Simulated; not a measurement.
# CaRh2O2, PBE: a self-consistent calculation at fixed positions

Program: an electronic-structure code (development build), plane waves with its own PAW datasets. The cell is a known structure type with other elements put in, then strained and with its atoms displaced. It was generated, and needn't be a real material.

## Input

Lengths are in Å, energies in eV and positions fractional. Keys for the starting density, mixing and convergence are left out.

```yaml
crystal:
  lattice:
    - [0.022028, 3.97704, 0.058553]
    - [3.859269, 0.022028, 0.124545]
    - [1.796845, 1.931928, -4.389425]
  atoms:
    - { symbol: Ca, position: [0.998812, 0.983352, 0.015907] }
    - { symbol: Rh, position: [0.772989, 0.222987, 0.516287] }
    - { symbol: Rh, position: [0.23075, 0.739773, 0.479196] }
    - { symbol: O, position: [0.364787, 0.339972, 0.286039] }
    - { symbol: O, position: [0.675962, 0.609547, 0.7461] }
kpoints:
  mp_grid: { grid: [5, 5, 4], shift: [0.5, 0.0, 0.5] }
magnetization:
  spin_polarized: false
scf:
  occupations: { method: fermi_dirac }
  lower_state_search: "off"
hamiltonian:
  pseudopotentials: { kind: paw }
  xc: pbe
basis:
  ecutwfc: 420
```

## Result

- Free energy: -15753.6954 eV per cell, -3150.7391 eV per atom (its zero depends on the PAW datasets)
- Energy extrapolated to zero smearing: -15753.5898 eV per cell
- Valence electrons: 56
- k-points at the start of the run: 50
- Spin: not polarised

Electrons near each atom are the smooth valence density's integral over a sphere (radii in Å: Ca 1.40, Rh 1.40, O 0.95). The spheres may overlap, only waves up to 11 Å⁻¹ are summed, and the values aren't ionic charges.

| Atom | Electrons |
|---|---|
| Ca 1 | 8.57 |
| Rh 2 | 16.36 |
| Rh 3 | 16.45 |
| O 4 | 5.54 |
| O 5 | 5.52 |

Long-wave Fourier components of the smooth valence density, as its integral over the cell times exp(-iG·r), in electrons:

| h k l | d, Å | Re | Im |
|---|---|---|---|
| 0 0 1 | 4.473 | -21.0 | -0.99 |
| 1 0 0 | 3.673 | 4.39 | 0.75 |
| 0 1 0 | 3.624 | 1.38 | -0.17 |
| 1 0 1 | 3.594 | -6.76 | 0.99 |
| 0 1 1 | 3.459 | 1.47 | -0.16 |
| 1 1 1 | 2.780 | -5.99 | -2.88 |
| 1 -1 0 | 2.753 | -6.28 | -0.33 |
| 1 1 0 | 2.435 | 20.2 | 2.28 |
| 0 1 -1 | 2.435 | 7.40 | 2.19 |
| 1 0 -1 | 2.420 | 10.7 | 0.39 |
| 1 -1 1 | 2.372 | 20.4 | -2.75 |
| 1 0 2 | 2.353 | 15.2 | -2.36 |
| 1 -1 -1 | 2.318 | 19.1 | -2.05 |
| 1 1 2 | 2.294 | 19.6 | 1.66 |

This state isn't known to be the ground state.
